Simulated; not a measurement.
# CoO3Ca2, PBE +U: a self-consistent calculation at fixed positions

Program: an electronic-structure code (development build), plane waves with its own PAW datasets. The cell is strained, with displaced atoms. It was generated, and needn't be a real material.

## Input

Lengths are in Å, energies in eV and positions fractional. Keys for the starting density, mixing and convergence are left out.

```yaml
crystal:
  lattice:
    - [2.309417, 2.26733, -0.025712]
    - [2.382863, -2.345218, -0.008887]
    - [1.567221, 0.014883, -10.49556]
  atoms:
    - { symbol: Co, position: [0.680951, 0.717381, 0.497551] }
    - { symbol: O, position: [0.161176, 0.171322, 0.503945] }
    - { symbol: O, position: [0.885995, 0.844198, 0.327607] }
    - { symbol: Ca, position: [0.344366, 0.218688, 0.267997] }
    - { symbol: Ca, position: [0.193356, 0.230117, 0.707832] }
    - { symbol: O, position: [0.695818, 0.646071, 0.660942] }
kpoints:
  mp_grid: { grid: [6, 5, 2], shift: [0.0, 0.0, 0.5] }
magnetization:
  spin_polarized: true
scf:
  occupations: { method: fermi_dirac, width: 0.0119 }
hamiltonian:
  pseudopotentials: { kind: paw }
  xc: pbe
  hubbard:
    projectors: all-electron-ortho-atomic
    sites: [{ species: Co, l: d, u_eff: 3.82 }]
basis:
  ecutwfc: 420
```

## Result

- Free energy: -10462.8574 eV per cell, -1743.8096 eV per atom (its zero depends on the PAW datasets)
- Energy extrapolated to zero smearing: -10462.8572 eV per cell
- Valence electrons: 55
- k-points at the start of the run: 30
- Spin: collinear
- Total spin moment of the cell: about 2.7 μB

Electrons near each atom are the smooth valence density's integral over a sphere (radii in Å: Co 1.39, O 0.95, Ca 1.40). The spheres may overlap, only waves up to 11 Å⁻¹ are summed, and the values aren't ionic charges. The spin moments are the program's own, from other spheres that don't overlap.

| Atom | Electrons | Spin moment, μB |
|---|---|---|
| Co 1 | 17.10 | 2.10 |
| O 2 | 5.59 | 0.04 |
| O 3 | 5.75 | 0.01 |
| Ca 4 | 8.86 | 0.00 |
| Ca 5 | 8.82 | 0.01 |
| O 6 | 5.80 | 0.01 |

Eigenvalues of the Hubbard occupation matrices (spin up; spin down):

- Co 1 3d: 0.86 0.99 0.99 0.99 1.00; 0.10 0.12 0.23 0.99 0.99

Long-wave Fourier components of the smooth valence density, as its integral over the cell times exp(-iG·r), in electrons:

| h k l | d, Å | Re | Im |
|---|---|---|---|
| 0 0 1 | 10.483 | -31.9 | -0.58 |
| 0 0 2 | 5.242 | 0.56 | -2.44 |
| 0 0 3 | 3.494 | -1.37 | 2.42 |
| 0 1 0 | 3.324 | 1.36 | 4.25 |
| 0 1 1 | 3.270 | 0.81 | -15.2 |
| 1 0 0 | 3.215 | -2.15 | 4.72 |
| 1 0 1 | 3.176 | 1.62 | -8.49 |
| 0 1 -1 | 3.076 | -0.15 | -4.70 |
| 1 0 -1 | 2.981 | 2.14 | -9.90 |
| 0 1 2 | 2.952 | -4.27 | 18.8 |
| 1 0 2 | 2.890 | -3.45 | 14.8 |
| 0 1 -2 | 2.682 | -0.29 | 9.75 |
| 0 0 4 | 2.621 | 18.8 | 1.97 |
| 1 0 -2 | 2.612 | -1.96 | 9.87 |

This state isn't known to be the ground state.
